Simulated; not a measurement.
# NCOH, PBE: a self-consistent calculation at fixed positions

Program: an electronic-structure code (development build), plane waves with its own PAW datasets. The system is an isolated atom, molecule or cluster in a periodic box.

## Input

Lengths are in Å, energies in eV and positions fractional. Keys for the starting density, mixing and convergence are left out.

```yaml
crystal:
  lattice:
    - [8.961621, 0.0, 0.0]
    - [0.0, 9.741961, 0.0]
    - [0.0, 0.0, 10.961128]
  atoms:
    - { symbol: "N", position: [0.492255544, 0.424571593, 0.377348013] }
    - { symbol: C, position: [0.516531433, 0.489808459, 0.457811657] }
    - { symbol: O, position: [0.538458551, 0.575428407, 0.556512427] }
    - { symbol: H, position: [0.461541449, 0.545644204, 0.622651987] }
kpoints:
  mp_grid: { grid: [1, 1, 1], shift: [0.0, 0.0, 0.0] }
magnetization:
  spin_polarized: false
scf:
  occupations: { method: fermi_dirac }
  lower_state_search: "off"
hamiltonian:
  pseudopotentials: { kind: paw }
  xc: pbe
basis:
  ecutwfc: 420
```

## Result

- Free energy: -1215.6872 eV per cell, -303.9218 eV per atom (its zero depends on the PAW datasets)
- Energy extrapolated to zero smearing: -1215.6872 eV per cell
- Valence electrons: 16
- k-points at the start of the run: 1
- Spin: not polarised

Electrons near each atom are the smooth valence density's integral over a sphere (radii in Å: N 1.02, C 1.06, O 0.95, H 0.66). The spheres may overlap, only waves up to 11 Å⁻¹ are summed, and the values aren't ionic charges.

| Atom | Electrons |
|---|---|
| N 1 | 5.40 |
| C 2 | 5.24 |
| O 3 | 5.87 |
| H 4 | 0.86 |

Long-wave Fourier components of the smooth valence density, as its integral over the cell times exp(-iG·r), in electrons:

| h k l | d, Å | Re | Im |
|---|---|---|---|
| 0 0 1 | 10.961 | -13.3 | -1.97 |
| 0 1 0 | 9.742 | -14.0 | 0.36 |
| 1 0 0 | 8.962 | -15.0 | 1.40 |
| 0 1 1 | 7.282 | 8.96 | 0.89 |
| 0 1 -1 | 7.282 | 14.4 | -2.53 |
| 1 0 1 | 6.938 | 11.9 | 0.54 |
| 1 0 -1 | 6.938 | 12.9 | -3.25 |
| 1 1 0 | 6.596 | 12.4 | -1.53 |
| 1 -1 0 | 6.596 | 13.8 | -0.93 |
| 1 1 1 | 5.651 | -7.37 | 0.16 |
| 1 1 -1 | 5.651 | -13.3 | 3.70 |
| 1 -1 1 | 5.651 | -13.7 | -1.07 |
| 1 -1 -1 | 5.651 | -9.40 | 1.96 |
| 0 0 2 | 5.481 | 7.06 | 1.92 |

This state isn't known to be the ground state.
